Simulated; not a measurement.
# Cu4Zn2Si2S8, PBE: a self-consistent calculation at fixed positions

Program: an electronic-structure code (development build), plane waves with its own PAW datasets. The cell is disordered. It was generated, and needn't be a real material.

## Input

Lengths are in Å, energies in eV and positions fractional. Keys for the starting density, mixing and convergence are left out.

```yaml
crystal:
  lattice:
    - [6.740433, 0.905159, -0.050528]
    - [0.795047, 6.677455, -0.608105]
    - [-0.246225, -0.015711, 7.465938]
  atoms:
    - { symbol: Cu, position: [0.065629, 0.166924, 0.20754] }
    - { symbol: Cu, position: [0.794446, 0.874066, 0.130796] }
    - { symbol: Cu, position: [0.23017, 0.785342, 0.629961] }
    - { symbol: Cu, position: [0.753738, 0.214137, 0.891278] }
    - { symbol: Zn, position: [0.294731, 0.336651, 0.718584] }
    - { symbol: Zn, position: [0.957842, 0.580583, 0.408758] }
    - { symbol: Si, position: [0.385082, 0.331582, 0.091214] }
    - { symbol: Si, position: [0.814933, 0.777983, 0.748686] }
    - { symbol: S, position: [0.587439, 0.600521, 0.240133] }
    - { symbol: S, position: [0.981217, 0.177283, 0.57664] }
    - { symbol: S, position: [0.004628, 0.486537, 0.976833] }
    - { symbol: S, position: [0.420228, 0.932044, 0.94042] }
    - { symbol: S, position: [0.217173, 0.738393, 0.125828] }
    - { symbol: S, position: [0.609808, 0.499267, 0.63578] }
    - { symbol: S, position: [0.43975, 0.982058, 0.372598] }
    - { symbol: S, position: [0.671168, 0.236757, 0.351108] }
kpoints:
  mp_grid: { grid: [3, 3, 3], shift: [0.0, 0.0, 0.5] }
magnetization:
  spin_polarized: false
scf:
  occupations: { method: fermi_dirac }
  lower_state_search: "off"
hamiltonian:
  pseudopotentials: { kind: paw }
  xc: pbe
basis:
  ecutwfc: 420
```

## Result

- Free energy: -41616.7648 eV per cell, -2601.0478 eV per atom (its zero depends on the PAW datasets)
- Energy extrapolated to zero smearing: -41616.6020 eV per cell
- Valence electrons: 156
- k-points at the start of the run: 14
- Spin: not polarised

Electrons near each atom are the smooth valence density's integral over a sphere (radii in Å: Cu 1.40, Zn 1.40, Si 1.40, S 1.32). The spheres may overlap, only waves up to 11 Å⁻¹ are summed, and the values aren't ionic charges.

| Atom | Electrons |
|---|---|
| Cu 1 | 18.03 |
| Cu 2 | 18.05 |
| Cu 3 | 17.96 |
| Cu 4 | 18.00 |
| Zn 5 | 10.81 |
| Zn 6 | 10.83 |
| Si 7 | 2.83 |
| Si 8 | 2.67 |
| S 9 | 5.07 |
| S 10 | 5.02 |
| S 11 | 5.08 |
| S 12 | 5.00 |
| S 13 | 5.05 |
| S 14 | 5.04 |
| S 15 | 4.97 |
| S 16 | 5.04 |

Long-wave Fourier components of the smooth valence density, as its integral over the cell times exp(-iG·r), in electrons:

| h k l | d, Å | Re | Im |
|---|---|---|---|
| 0 0 1 | 7.434 | 9.01 | -7.53 |
| 1 0 0 | 6.586 | 21.7 | 4.71 |
| 0 1 0 | 6.514 | 10.9 | -5.77 |
| 1 1 0 | 5.335 | 12.2 | 0.33 |
| 0 1 -1 | 5.130 | 10.6 | -1.40 |
| 1 0 -1 | 4.972 | -14.2 | 40.5 |
| 1 0 1 | 4.888 | 15.0 | 7.50 |
| 0 1 1 | 4.697 | 19.7 | -26.0 |
| 1 1 -1 | 4.524 | 8.07 | -11.5 |
| 1 1 1 | 4.167 | -11.2 | 30.2 |
| 1 -1 0 | 4.148 | -8.21 | 9.23 |
| 0 0 2 | 3.717 | -15.3 | -20.7 |
| 1 -1 1 | 3.695 | 17.3 | -6.44 |
| 1 -1 -1 | 3.554 | 0.27 | 43.3 |

This state isn't known to be the ground state.
